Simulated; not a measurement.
# Rh3Ta, RPBE: a self-consistent calculation at fixed positions

Program: an electronic-structure code (development build), plane waves with its own PAW datasets. The cell is strained, with displaced atoms. It was generated, and needn't be a real material.

## Input

Lengths are in Å, energies in eV and positions fractional. Keys for the starting density, mixing and convergence are left out.

```yaml
crystal:
  lattice:
    - [3.864283, 0.011123, -0.024659]
    - [0.011123, 3.819865, 0.017176]
    - [-0.024659, 0.017176, 3.845615]
  atoms:
    - { symbol: Rh, position: [0.973507, 0.531145, 0.482608] }
    - { symbol: Rh, position: [0.504584, 0.960886, 0.524151] }
    - { symbol: Rh, position: [0.533199, 0.487745, 0.993886] }
    - { symbol: Ta, position: [0.99696, 0.938543, 0.952041] }
kpoints:
  mp_grid: { grid: [5, 5, 5], shift: [0.5, 0.0, 0.5] }
magnetization:
  spin_polarized: false
scf:
  occupations: { method: fermi_dirac, width: 0.0174 }
  lower_state_search: "off"
hamiltonian:
  pseudopotentials: { kind: paw }
  xc: rpbe
basis:
  ecutwfc: 420
```

## Result

- Free energy: -29176.8660 eV per cell, -7294.2165 eV per atom (its zero depends on the PAW datasets)
- Energy extrapolated to zero smearing: -29176.8648 eV per cell
- Valence electrons: 64
- k-points at the start of the run: 63
- Spin: not polarised

Electrons near each atom are the smooth valence density's integral over a sphere (radii in Å: Rh 1.40, Ta 1.40). The spheres may overlap, only waves up to 11 Å⁻¹ are summed, and the values aren't ionic charges.

| Atom | Electrons |
|---|---|
| Rh 1 | 16.78 |
| Rh 2 | 16.71 |
| Rh 3 | 16.67 |
| Ta 4 | 11.61 |

Long-wave Fourier components of the smooth valence density, as its integral over the cell times exp(-iG·r), in electrons:

| h k l | d, Å | Re | Im |
|---|---|---|---|
| 1 0 0 | 3.864 | -4.26 | 5.29 |
| 0 0 1 | 3.845 | -4.52 | 3.55 |
| 0 1 0 | 3.820 | -5.06 | 7.76 |
| 1 0 -1 | 2.743 | -4.03 | 1.46 |
| 1 1 0 | 2.724 | -4.35 | -0.76 |
| 0 1 1 | 2.722 | -5.29 | 0.84 |
| 1 -1 0 | 2.708 | -3.79 | -5.67 |
| 1 0 1 | 2.708 | -3.98 | -0.91 |
| 0 1 -1 | 2.698 | -3.71 | -6.59 |
| 1 -1 -1 | 2.231 | 25.9 | -4.08 |
| 1 1 -1 | 2.226 | 26.7 | 0.84 |
| 1 1 1 | 2.220 | 26.2 | 3.09 |
| 1 -1 1 | 2.199 | 25.2 | -1.83 |
| 2 0 0 | 1.932 | 21.1 | -0.73 |

This state isn't known to be the ground state.
